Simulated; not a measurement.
# As2Cd2CaSb, PBE with spin-orbit coupling: a self-consistent calculation at fixed positions

Program: an electronic-structure code (development build), plane waves with its own PAW datasets. The cell is a crystal's, with a point defect. It was generated, and needn't be a real material.

## Input

Lengths are in Å, energies in eV and positions fractional. Keys for the starting density, mixing and convergence are left out.

```yaml
crystal:
  lattice:
    - [4.793628, -0.006198, -0.002523]
    - [-2.402182, 4.168474, 0.001264]
    - [-0.004128, 5.0e-06, 7.855229]
  atoms:
    - { symbol: As, position: [0.385037, 0.677407, 0.241137] }
    - { symbol: As, position: [0.653136, 0.336934, 0.758269] }
    - { symbol: Cd, position: [0.33378, 0.661335, 0.645715] }
    - { symbol: Cd, position: [0.707014, 0.368243, 0.360891] }
    - { symbol: Ca, position: [0.022979, 0.003341, 0.004854] }
    - { symbol: Sb, position: [0.903001, 0.935662, 0.393406] }
kpoints:
  mp_grid: { grid: [4, 4, 3], shift: [0.0, 0.5, 0.5] }
magnetization:
  noncollinear: true
  spin_orbit: true
scf:
  occupations: { method: fermi_dirac }
hamiltonian:
  pseudopotentials: { kind: paw_fr }
  xc: pbe
basis:
  ecutwfc: 420
```

## Result

- Free energy: -34529.9320 eV per cell, -5754.9887 eV per atom (its zero depends on the PAW datasets)
- Energy extrapolated to zero smearing: -34529.8914 eV per cell
- Valence electrons: 95
- k-points at the start of the run: 24
- Spin: spinor wavefunctions, with every site's spin moment under 0.01 μB

Electrons near each atom are the smooth valence density's integral over a sphere (radii in Å: As 1.40, Cd 1.40, Ca 1.40, Sb 1.40). The spheres may overlap, only waves up to 11 Å⁻¹ are summed, and the values aren't ionic charges.

| Atom | Electrons |
|---|---|
| As 1 | 14.08 |
| As 2 | 13.87 |
| Cd 3 | 18.60 |
| Cd 4 | 18.96 |
| Ca 5 | 8.33 |
| Sb 6 | 13.40 |

Long-wave Fourier components of the smooth valence density, as its integral over the cell times exp(-iG·r), in electrons:

| h k l | d, Å | Re | Im |
|---|---|---|---|
| 0 0 1 | 7.855 | -23.7 | -8.23 |
| 0 1 0 | 4.165 | -13.6 | 6.47 |
| 1 -1 0 | 4.160 | -6.14 | 2.48 |
| 1 0 0 | 4.150 | -12.2 | 8.87 |
| 0 0 2 | 3.928 | -20.9 | 10.2 |
| 0 1 -1 | 3.680 | 6.20 | 1.60 |
| 0 1 1 | 3.680 | 13.5 | -9.46 |
| 1 -1 -1 | 3.677 | 5.40 | 5.30 |
| 1 -1 1 | 3.675 | 9.67 | -9.88 |
| 1 0 -1 | 3.671 | -2.33 | -0.47 |
| 1 0 1 | 3.668 | 14.4 | -13.3 |
| 0 1 -2 | 2.858 | 1.07 | -6.07 |
| 0 1 2 | 2.858 | 38.3 | 4.21 |
| 1 -1 -2 | 2.857 | -5.78 | -8.44 |

This state isn't known to be the ground state.
